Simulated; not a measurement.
# SbAg2, PBE: a self-consistent calculation at fixed positions

Program: an electronic-structure code (development build), plane waves with its own PAW datasets. The cell is a crystal's, with a point defect. It was generated, and needn't be a real material.

## Input

Lengths are in Å, energies in eV and positions fractional. Keys for the starting density, mixing and convergence are left out.

```yaml
crystal:
  lattice:
    - [2.900506, 0.046009, -0.013834]
    - [0.073846, 4.687735, 0.021358]
    - [-0.02398, 0.023066, 5.093211]
  atoms:
    - { symbol: Sb, position: [0.964761, 0.98853, 0.953478] }
    - { symbol: Ag, position: [0.97616, 0.506405, 0.657912] }
    - { symbol: Ag, position: [0.502659, 0.482907, 0.164936] }
kpoints:
  mp_grid: { grid: [6, 4, 4], shift: [0.0, 0.5, 0.0] }
magnetization:
  spin_polarized: false
scf:
  occupations: { method: fermi_dirac }
  lower_state_search: "off"
hamiltonian:
  pseudopotentials: { kind: paw }
  xc: pbe
basis:
  ecutwfc: 420
```

## Result

- Free energy: -21664.9001 eV per cell, -7221.6334 eV per atom (its zero depends on the PAW datasets)
- Energy extrapolated to zero smearing: -21664.8880 eV per cell
- Valence electrons: 53
- k-points at the start of the run: 48
- Spin: not polarised

Electrons near each atom are the smooth valence density's integral over a sphere (radii in Å: Sb 1.40, Ag 1.40). The spheres may overlap, only waves up to 11 Å⁻¹ are summed, and the values aren't ionic charges.

| Atom | Electrons |
|---|---|
| Sb 1 | 13.14 |
| Ag 2 | 18.07 |
| Ag 3 | 18.08 |

Long-wave Fourier components of the smooth valence density, as its integral over the cell times exp(-iG·r), in electrons:

| h k l | d, Å | Re | Im |
|---|---|---|---|
| 0 0 1 | 5.093 | 10.9 | 3.10 |
| 0 1 0 | 4.686 | -19.9 | -0.22 |
| 0 1 1 | 3.464 | 7.99 | 2.72 |
| 0 1 -1 | 3.432 | 11.8 | -3.46 |
| 1 0 0 | 2.899 | 8.24 | 3.93 |
| 0 0 2 | 2.546 | -3.34 | -15.5 |
| 1 0 -1 | 2.530 | -2.73 | -19.8 |
| 1 0 1 | 2.509 | -6.05 | 21.2 |
| 1 1 0 | 2.501 | 7.14 | 1.95 |
| 1 -1 0 | 2.431 | 7.25 | -2.23 |
| 0 2 0 | 2.343 | 26.9 | 2.34 |
| 1 1 -1 | 2.248 | 15.2 | 17.4 |
| 0 1 2 | 2.246 | 13.3 | 21.7 |
| 1 1 1 | 2.242 | 17.3 | -11.6 |

This state isn't known to be the ground state.
